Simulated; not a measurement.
# HfCa3Ga4Pt4, PBE: a self-consistent calculation at fixed positions

Program: an electronic-structure code (development build), plane waves with its own PAW datasets. The cell is a crystal's, with a point defect. It was generated, and needn't be a real material.

## Input

Lengths are in Å, energies in eV and positions fractional. Keys for the starting density, mixing and convergence are left out.

```yaml
crystal:
  lattice:
    - [6.957592, 0.064827, 0.055435]
    - [0.039966, 4.260075, 0.017534]
    - [0.058607, 0.030067, 7.344738]
  atoms:
    - { symbol: Hf, position: [0.018431, 0.228927, 0.67841] }
    - { symbol: Ca, position: [0.485044, 0.747598, 0.184061] }
    - { symbol: Ca, position: [0.491725, 0.259587, 0.84008] }
    - { symbol: Ca, position: [0.972897, 0.789816, 0.312759] }
    - { symbol: Ga, position: [0.151961, 0.266685, 0.065862] }
    - { symbol: Ga, position: [0.321056, 0.792119, 0.557704] }
    - { symbol: Ga, position: [0.667484, 0.254325, 0.439917] }
    - { symbol: Ga, position: [0.824514, 0.714765, 0.92008] }
    - { symbol: Pt, position: [0.269162, 0.294074, 0.418247] }
    - { symbol: Pt, position: [0.208609, 0.728682, 0.932195] }
    - { symbol: Pt, position: [0.777706, 0.260393, 0.112514] }
    - { symbol: Pt, position: [0.711141, 0.807742, 0.608266] }
kpoints:
  mp_grid: { grid: [3, 4, 3], shift: [0.0, 0.0, 0.5] }
magnetization:
  spin_polarized: false
scf:
  occupations: { method: fermi_dirac, width: 0.0163 }
  lower_state_search: "off"
hamiltonian:
  pseudopotentials: { kind: paw }
  xc: pbe
basis:
  ecutwfc: 420
```

## Result

- Free energy: -86404.0786 eV per cell, -7200.3399 eV per atom (its zero depends on the PAW datasets)
- Energy extrapolated to zero smearing: -86404.0764 eV per cell
- Valence electrons: 180
- k-points at the start of the run: 19
- Spin: not polarised

Electrons near each atom are the smooth valence density's integral over a sphere (radii in Å: Hf 1.40, Ca 1.40, Ga 1.40, Pt 1.40). The spheres may overlap, only waves up to 11 Å⁻¹ are summed, and the values aren't ionic charges.

| Atom | Electrons |
|---|---|
| Hf 1 | 23.87 |
| Ca 2 | 8.69 |
| Ca 3 | 8.65 |
| Ca 4 | 8.70 |
| Ga 5 | 12.60 |
| Ga 6 | 12.41 |
| Ga 7 | 12.45 |
| Ga 8 | 12.37 |
| Pt 9 | 17.23 |
| Pt 10 | 17.28 |
| Pt 11 | 17.20 |
| Pt 12 | 17.22 |

Long-wave Fourier components of the smooth valence density, as its integral over the cell times exp(-iG·r), in electrons:

| h k l | d, Å | Re | Im |
|---|---|---|---|
| 0 0 1 | 7.344 | -6.03 | 11.9 |
| 1 0 0 | 6.956 | 17.1 | -2.10 |
| 1 0 1 | 5.091 | 11.1 | 12.3 |
| 1 0 -1 | 5.011 | 9.05 | -11.2 |
| 0 1 0 | 4.259 | 1.40 | -14.6 |
| 0 1 1 | 3.697 | -17.9 | 13.5 |
| 0 0 2 | 3.672 | 22.7 | -12.8 |
| 0 1 -1 | 3.672 | -1.76 | 2.63 |
| 1 1 0 | 3.663 | -0.62 | -8.77 |
| 1 -1 0 | 3.603 | 2.18 | 18.6 |
| 2 0 0 | 3.478 | -28.6 | -7.36 |
| 1 1 1 | 3.298 | 16.9 | -4.59 |
| 1 0 2 | 3.269 | 5.97 | -19.5 |
| 1 1 -1 | 3.258 | -3.16 | 10.1 |

This state isn't known to be the ground state.
